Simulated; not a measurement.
# Cs4Bi2, PBE0: a self-consistent calculation at fixed positions

Program: an electronic-structure code (development build), plane waves with its own PAW datasets. The cell is a known structure type with other elements put in, at an estimated volume. It was generated, and needn't be a real material.

## Input

Lengths are in Å, energies in eV and positions fractional. Keys for the starting density, mixing and convergence are left out.

```yaml
crystal:
  lattice:
    - [0.0, 5.361728, 0.0]
    - [5.361728, 0.0, 0.0]
    - [2.680864, 2.680864, -9.460613]
  atoms:
    - { symbol: Cs, position: [0.5, 0.0, 0.0] }
    - { symbol: Cs, position: [0.0, 0.5, 0.0] }
    - { symbol: Cs, position: [0.329, 0.329, 0.342] }
    - { symbol: Cs, position: [0.671, 0.671, 0.658] }
    - { symbol: Bi, position: [0.138, 0.138, 0.724] }
    - { symbol: Bi, position: [0.862, 0.862, 0.276] }
kpoints:
  mp_grid: { grid: [2, 2, 1], shift: [0, 0, 0] }
magnetization:
  spin_polarized: false
scf:
  occupations: { method: fermi_dirac }
hamiltonian:
  pseudopotentials: { kind: paw }
  xc: pbe0
basis:
  ecutwfc: 420
```

## Result

The hybrid ran on the mesh above. Its free energy and density were then corrected to a 4×4×2 mesh, by adding the change that a PBE run showed between the two meshes.

- Free energy: -47493.0706 eV per cell, -7915.5118 eV per atom (its zero depends on the PAW datasets)
- Valence electrons: 66
- k-points at the start of the run: 3
- Spin: not polarised

Electrons near each atom are the smooth valence density's integral over a sphere (radii in Å: Cs 1.40, Bi 1.40). The spheres may overlap, only waves up to 11 Å⁻¹ are summed, and the values aren't ionic charges.

| Atom | Electrons |
|---|---|
| Cs 1 | 6.72 |
| Cs 2 | 6.72 |
| Cs 3 | 6.70 |
| Cs 4 | 6.70 |
| Bi 5 | 12.90 |
| Bi 6 | 12.90 |

Long-wave Fourier components of the smooth valence density, as its integral over the cell times exp(-iG·r), in electrons:

| h k l | d, Å | Re | Im |
|---|---|---|---|
| 0 0 1 | 9.461 | 2.38 | 0.00 |
| 0 1 0 | 5.159 | 10.2 | 0.00 |
| 0 1 1 | 5.159 | 10.2 | 0.00 |
| 1 0 0 | 5.159 | 10.2 | 0.00 |
| 1 0 1 | 5.159 | 10.2 | 0.00 |
| 0 0 2 | 4.730 | -15.5 | 0.00 |
| 0 1 2 | 4.085 | -8.18 | 0.00 |
| 0 1 -1 | 4.085 | -8.11 | 0.00 |
| 1 0 2 | 4.085 | -8.18 | 0.00 |
| 1 0 -1 | 4.085 | -8.11 | 0.00 |
| 1 1 1 | 3.791 | 19.7 | 0.00 |
| 1 -1 0 | 3.791 | 19.5 | 0.00 |
| 1 1 0 | 3.519 | -15.2 | 0.00 |
| 1 1 2 | 3.519 | -15.2 | 0.00 |

This state isn't known to be the ground state.
